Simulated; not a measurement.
# CsEuCl3, HSE06: a self-consistent calculation at fixed positions

Program: an electronic-structure code (development build), plane waves with its own PAW datasets. The cell matches entry 2101581 of the Crystallography Open Database, at 1.041 times its volume per atom.

## Input

Lengths are in Å, energies in eV and positions fractional. Keys for the starting density, mixing and convergence are left out.

```yaml
crystal:
  lattice:
    - [5.66279675, 0.0, 0.0]
    - [0.0, 5.66279675, 0.0]
    - [0.0, 0.0, 5.69421169]
  atoms:
    - { symbol: Cs, position: [0.0, 0.0, 0.0] }
    - { symbol: Eu, position: [0.5, 0.5, 0.512], spin: 7.0 }
    - { symbol: Cl, position: [0.5, 0.5, 0.974] }
    - { symbol: Cl, position: [0.0, 0.5, 0.5] }
    - { symbol: Cl, position: [0.5, 0.0, 0.5] }
kpoints:
  mp_grid: { grid: [2, 2, 2], shift: [0, 0, 0] }
magnetization:
  spin_polarized: true
scf:
  occupations: { method: fermi_dirac, width: 0.0387 }
hamiltonian:
  pseudopotentials: { kind: paw }
  xc: hse06
basis:
  ecutwfc: 420
```

## Result

The hybrid ran on the mesh above. Its free energy and density were then corrected to a 3×3×3 mesh, by adding the change that a PBE run showed between the two meshes.

- Free energy: -17696.7008 eV per cell, -3539.3402 eV per atom (its zero depends on the PAW datasets)
- Valence electrons: 47
- k-points at the start of the run: 6
- Spin: collinear
- Total spin moment of the cell: about 7.0 μB

Electrons near each atom are the smooth valence density's integral over a sphere (radii in Å: Cs 1.40, Eu 1.40, Cl 1.28). The spheres may overlap, only waves up to 11 Å⁻¹ are summed, and the values aren't ionic charges. The spin moments are the program's own, from other spheres that don't overlap.

| Atom | Electrons | Spin moment, μB |
|---|---|---|
| Cs 1 | 6.68 | 0.00 |
| Eu 2 | 14.88 | 6.83 |
| Cl 3 | 6.27 | -0.01 |
| Cl 4 | 6.26 | -0.01 |
| Cl 5 | 6.26 | -0.01 |

Long-wave Fourier components of the smooth valence density, as its integral over the cell times exp(-iG·r), in electrons:

| h k l | d, Å | Re | Im |
|---|---|---|---|
| 0 0 1 | 5.694 | -13.7 | 2.04 |
| 0 1 0 | 5.663 | -13.6 | 0.00 |
| 1 0 0 | 5.663 | -13.6 | 0.00 |
| 0 1 1 | 4.015 | 11.8 | -1.72 |
| 0 1 -1 | 4.015 | 11.8 | 1.72 |
| 1 0 1 | 4.015 | 11.8 | -1.72 |
| 1 0 -1 | 4.015 | 11.8 | 1.72 |
| 1 1 0 | 4.004 | 11.8 | 0.00 |
| 1 -1 0 | 4.004 | 11.8 | 0.00 |
| 1 1 1 | 3.275 | 4.94 | 1.46 |
| 1 1 -1 | 3.275 | 4.94 | -1.46 |
| 1 -1 1 | 3.275 | 4.94 | 1.46 |
| 1 -1 -1 | 3.275 | 4.94 | -1.46 |
| 0 0 2 | 2.847 | 21.7 | -0.32 |

This state isn't known to be the ground state.
